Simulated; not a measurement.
# Mo2Zn2O8, PBE: a self-consistent calculation at fixed positions

Program: an electronic-structure code (development build), plane waves with its own PAW datasets. The cell is strained, with displaced atoms. It was generated, and needn't be a real material.

## Input

Lengths are in Å, energies in eV and positions fractional. Keys for the starting density, mixing and convergence are left out.

```yaml
crystal:
  lattice:
    - [4.643594, 0.012299, 0.027537]
    - [0.015022, 5.658611, -0.067113]
    - [0.002425, -0.057333, 4.807842]
  atoms:
    - { symbol: Mo, position: [0.997509, 0.818819, 0.257102] }
    - { symbol: Mo, position: [0.004957, 0.197917, 0.758466] }
    - { symbol: Zn, position: [0.50167, 0.693256, 0.752392] }
    - { symbol: Zn, position: [0.493599, 0.307895, 0.239284] }
    - { symbol: O, position: [0.240572, 0.6147, 0.393688] }
    - { symbol: O, position: [0.755214, 0.614891, 0.090912] }
    - { symbol: O, position: [0.74674, 0.365514, 0.596163] }
    - { symbol: O, position: [0.242772, 0.391728, 0.904122] }
    - { symbol: O, position: [0.771751, 0.897796, 0.556487] }
    - { symbol: O, position: [0.205598, 0.895362, 0.937963] }
    - { symbol: O, position: [0.224643, 0.111895, 0.45036] }
    - { symbol: O, position: [0.775109, 0.104329, 0.064673] }
kpoints:
  mp_grid: { grid: [4, 3, 4], shift: [0.5, 0.5, 0.0] }
magnetization:
  spin_polarized: false
scf:
  occupations: { method: fermi_dirac }
  lower_state_search: "off"
hamiltonian:
  pseudopotentials: { kind: paw }
  xc: pbe
basis:
  ecutwfc: 420
```

## Result

- Free energy: -21090.4851 eV per cell, -1757.5404 eV per atom (its zero depends on the PAW datasets)
- Energy extrapolated to zero smearing: -21090.4851 eV per cell
- Valence electrons: 100
- k-points at the start of the run: 24
- Spin: not polarised

Electrons near each atom are the smooth valence density's integral over a sphere (radii in Å: Mo 1.40, Zn 1.40, O 0.95). The spheres may overlap, only waves up to 11 Å⁻¹ are summed, and the values aren't ionic charges.

| Atom | Electrons |
|---|---|
| Mo 1 | 14.22 |
| Mo 2 | 14.45 |
| Zn 3 | 11.56 |
| Zn 4 | 11.72 |
| O 5 | 5.78 |
| O 6 | 5.75 |
| O 7 | 5.81 |
| O 8 | 5.85 |
| O 9 | 5.81 |
| O 10 | 5.80 |
| O 11 | 5.81 |
| O 12 | 5.80 |

Long-wave Fourier components of the smooth valence density, as the integral over the cell of the density times exp(-iG·r), in electrons:

| h k l | d, Å | Re | Im |
|---|---|---|---|
| 0 1 0 | 5.657 | 2.16 | -0.97 |
| 0 0 1 | 4.807 | 0.99 | 0.00 |
| 1 0 0 | 4.644 | 5.23 | -0.24 |
| 0 1 -1 | 3.707 | -3.74 | 0.10 |
| 0 1 1 | 3.621 | 1.52 | -0.64 |
| 1 1 0 | 3.599 | 14.8 | 1.05 |
| 1 -1 0 | 3.580 | 15.6 | 0.79 |
| 1 0 1 | 3.351 | 0.17 | 0.00 |
| 1 0 -1 | 3.329 | -0.02 | 0.03 |
| 1 -1 1 | 2.899 | -27.3 | -0.69 |
| 1 1 -1 | 2.895 | -28.0 | 0.12 |
| 1 1 1 | 2.867 | 29.4 | -0.67 |
| 1 -1 -1 | 2.844 | 27.5 | 0.42 |
| 0 2 0 | 2.829 | -16.9 | 0.97 |

This state isn't known to be the ground state.
